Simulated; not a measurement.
# I2N2Sc4, PBE: a self-consistent calculation at fixed positions

Program: an electronic-structure code (development build), plane waves with its own PAW datasets. The cell is a known structure type with other elements put in, then strained and with its atoms displaced. It was generated, and needn't be a real material.

## Input

Lengths are in Å, energies in eV and positions fractional. Keys for the starting density, mixing and convergence are left out.

```yaml
crystal:
  lattice:
    - [1.852205, 3.184173, -0.010826]
    - [-1.848704, 3.182152, -0.029479]
    - [0.106718, -0.133132, 20.859499]
  atoms:
    - { symbol: I, position: [0.328468, 0.351495, 0.749554] }
    - { symbol: I, position: [0.654496, 0.679666, 0.250358] }
    - { symbol: "N", position: [0.979802, 0.001835, 0.99326] }
    - { symbol: "N", position: [0.000177, 0.962287, 0.497567] }
    - { symbol: Sc, position: [0.317473, 0.350982, 0.080798] }
    - { symbol: Sc, position: [0.659903, 0.654772, 0.580585] }
    - { symbol: Sc, position: [0.344694, 0.33265, 0.420319] }
    - { symbol: Sc, position: [0.664548, 0.647612, 0.919414] }
kpoints:
  mp_grid: { grid: [6, 6, 1], shift: [0.0, 0.0, 0.0] }
magnetization:
  spin_polarized: false
scf:
  occupations: { method: fermi_dirac }
  lower_state_search: "off"
hamiltonian:
  pseudopotentials: { kind: paw }
  xc: pbe
basis:
  ecutwfc: 420
```

## Result

- Free energy: -24336.0760 eV per cell, -3042.0095 eV per atom (its zero depends on the PAW datasets)
- Energy extrapolated to zero smearing: -24335.9183 eV per cell
- Valence electrons: 88
- k-points at the start of the run: 20
- Spin: not polarised

Electrons near each atom are the smooth valence density's integral over a sphere (radii in Å: I 1.40, N 1.02, Sc 1.40). The spheres may overlap, only waves up to 11 Å⁻¹ are summed, and the values aren't ionic charges.

| Atom | Electrons |
|---|---|
| I 1 | 14.97 |
| I 2 | 14.97 |
| N 3 | 4.44 |
| N 4 | 4.44 |
| Sc 5 | 9.13 |
| Sc 6 | 9.14 |
| Sc 7 | 9.16 |
| Sc 8 | 9.16 |

Long-wave Fourier components of the smooth valence density, as its integral over the cell times exp(-iG·r), in electrons:

| h k l | d, Å | Re | Im |
|---|---|---|---|
| 0 0 1 | 20.857 | -0.13 | 0.17 |
| 0 0 2 | 10.429 | -0.71 | 0.45 |
| 0 0 3 | 6.952 | 0.00 | 0.39 |
| 0 0 4 | 5.214 | 22.5 | 1.16 |
| 0 0 5 | 4.171 | -0.57 | 0.44 |
| 0 0 6 | 3.476 | -43.2 | 1.66 |
| 1 0 0 | 3.201 | -17.0 | -0.36 |
| 0 1 0 | 3.198 | -18.4 | 1.58 |
| 1 1 0 | 3.183 | -13.9 | 1.18 |
| 0 1 -1 | 3.168 | -8.44 | 1.30 |
| 1 0 1 | 3.165 | 8.32 | 0.94 |
| 1 0 -1 | 3.163 | -6.33 | -0.68 |
| 0 1 1 | 3.154 | 7.19 | -2.52 |
| 1 1 -1 | 3.152 | 7.37 | -2.06 |

This state isn't known to be the ground state.
